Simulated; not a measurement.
# Ir3K3Ge3, PBE +U: a self-consistent calculation at fixed positions

Program: an electronic-structure code (development build), plane waves with its own PAW datasets. The cell is a known structure type with other elements put in, then strained and with its atoms displaced. It was generated, and needn't be a real material.

## Input

Lengths are in Å, energies in eV and positions fractional. Keys for the starting density, mixing and convergence are left out.

```yaml
crystal:
  lattice:
    - [7.065856, -0.019595, -0.017291]
    - [-3.549898, 6.164794, 0.018676]
    - [-0.010007, 0.006704, 4.05631]
  atoms:
    - { symbol: Ir, position: [0.962478, 0.956547, 0.04607] }
    - { symbol: K, position: [0.532925, 0.972272, 0.976803] }
    - { symbol: K, position: [0.399272, 0.397159, 0.013554] }
    - { symbol: K, position: [0.000374, 0.575938, 0.975688] }
    - { symbol: Ge, position: [0.260507, 0.011566, 0.499865] }
    - { symbol: Ge, position: [0.765601, 0.806793, 0.515988] }
    - { symbol: Ge, position: [0.03783, 0.252443, 0.52677] }
    - { symbol: Ir, position: [0.30673, 0.643068, 0.524831] }
    - { symbol: Ir, position: [0.660069, 0.331306, 0.484861] }
kpoints:
  mp_grid: { grid: [3, 3, 5], shift: [0.5, 0.5, 0.0] }
magnetization:
  spin_polarized: false
scf:
  occupations: { method: fermi_dirac, width: 0.0438 }
  lower_state_search: "off"
hamiltonian:
  pseudopotentials: { kind: paw }
  xc: pbe
  hubbard:
    projectors: all-electron-ortho-atomic
    sites: [{ species: Ir, l: d, u_eff: 1.03 }]
basis:
  ecutwfc: 420
```

## Result

- Free energy: -53296.4057 eV per cell, -5921.8229 eV per atom (its zero depends on the PAW datasets)
- Energy extrapolated to zero smearing: -53296.3924 eV per cell
- Valence electrons: 120
- k-points at the start of the run: 23
- Spin: not polarised

Electrons near each atom are the smooth valence density's integral over a sphere (radii in Å: Ir 1.40, K 1.40, Ge 1.40). The spheres may overlap, only waves up to 11 Å⁻¹ are summed, and the values aren't ionic charges.

| Atom | Electrons |
|---|---|
| Ir 1 | 16.11 |
| K 2 | 8.12 |
| K 3 | 8.12 |
| K 4 | 8.12 |
| Ge 5 | 12.90 |
| Ge 6 | 13.15 |
| Ge 7 | 12.92 |
| Ir 8 | 16.00 |
| Ir 9 | 15.84 |

Eigenvalues of the Hubbard occupation matrices (for one spin):

- Ir 1 5d: 0.72 0.79 0.84 0.88 0.90
- Ir 8 5d: 0.75 0.80 0.88 0.90 0.92
- Ir 9 5d: 0.76 0.79 0.87 0.89 0.93

Long-wave Fourier components of the smooth valence density, as its integral over the cell times exp(-iG·r), in electrons:

| h k l | d, Å | Re | Im |
|---|---|---|---|
| 0 1 0 | 6.155 | 9.08 | 1.20 |
| 1 -1 0 | 6.143 | 8.83 | 1.24 |
| 1 0 0 | 6.113 | 7.83 | -3.84 |
| 0 0 1 | 4.056 | -27.2 | 1.44 |
| 1 -2 0 | 3.557 | 24.6 | -10.5 |
| 1 1 0 | 3.540 | 9.98 | 2.49 |
| 2 -1 0 | 3.533 | 21.7 | 16.4 |
| 1 -1 -1 | 3.394 | 9.38 | 1.40 |
| 0 1 1 | 3.392 | 3.53 | 2.47 |
| 1 0 -1 | 3.384 | 3.45 | 4.75 |
| 0 1 -1 | 3.382 | 6.41 | 8.30 |
| 1 0 1 | 3.376 | 7.80 | 2.84 |
| 1 -1 1 | 3.376 | 0.58 | -7.02 |
| 0 2 0 | 3.078 | 2.75 | 11.8 |

This state isn't known to be the ground state.
